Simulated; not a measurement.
# Lu2B2Eu, r2SCAN: a self-consistent calculation at fixed positions

Program: an electronic-structure code (development build), plane waves with its own PAW datasets. The cell is a known structure type with other elements put in, at an estimated volume. It was generated, and needn't be a real material.

## Input

Lengths are in Å, energies in eV and positions fractional. Keys for the starting density, mixing and convergence are left out.

```yaml
crystal:
  lattice:
    - [0.0, 4.080804, 0.0]
    - [4.080804, 0.0, 0.0]
    - [2.040402, 2.040402, -5.435254]
  atoms:
    - { symbol: Lu, position: [0.75, 0.25, 0.5] }
    - { symbol: Lu, position: [0.25, 0.75, 0.5] }
    - { symbol: B, position: [0.375, 0.375, 0.25] }
    - { symbol: B, position: [0.625, 0.625, 0.75] }
    - { symbol: Eu, position: [0.0, 0.0, 0.0] }
kpoints:
  mp_grid: { grid: [5, 5, 4], shift: [0.5, 0.5, 0.0] }
magnetization:
  spin_polarized: false
scf:
  occupations: { method: fermi_dirac }
  lower_state_search: standard
hamiltonian:
  pseudopotentials: { kind: paw }
  xc: r2scan
basis:
  ecutwfc: 500
```

## Result

- Free energy: -38571.7883 eV per cell, -7714.3577 eV per atom (its zero depends on the PAW datasets)
- Energy extrapolated to zero smearing: -38571.7161 eV per cell
- Valence electrons: 73
- k-points at the start of the run: 51 (the crystal's symmetry wasn't imposed)
- Spin: not polarised

Electrons near each atom are the smooth valence density's integral over a sphere (radii in Å: Lu 1.40, B 1.15, Eu 1.40). The spheres may overlap, only waves up to 11 Å⁻¹ are summed, and the values aren't ionic charges.

| Atom | Electrons |
|---|---|
| Lu 1 | 23.33 |
| Lu 2 | 23.33 |
| B 3 | 2.66 |
| B 4 | 2.66 |
| Eu 5 | 14.67 |

Long-wave Fourier components of the smooth valence density, as its integral over the cell times exp(-iG·r), in electrons:

| h k l | d, Å | Re | Im |
|---|---|---|---|
| 0 0 1 | 5.435 | -29.9 | 0.00 |
| 0 1 0 | 3.821 | 8.76 | 0.00 |
| 0 1 1 | 3.821 | 8.76 | 0.00 |
| 1 0 0 | 3.821 | 8.76 | 0.00 |
| 1 0 1 | 3.821 | 8.76 | 0.00 |
| 1 1 1 | 2.886 | -21.7 | 0.00 |
| 1 -1 0 | 2.886 | -21.7 | 0.00 |
| 0 0 2 | 2.718 | 38.6 | 0.00 |
| 0 1 2 | 2.709 | 10.4 | 0.00 |
| 0 1 -1 | 2.709 | 10.4 | 0.00 |
| 1 0 2 | 2.709 | 10.4 | 0.00 |
| 1 0 -1 | 2.709 | 10.4 | 0.00 |
| 1 1 0 | 2.549 | 38.9 | 0.00 |
| 1 1 2 | 2.549 | 38.9 | 0.00 |

This state isn't known to be the ground state.
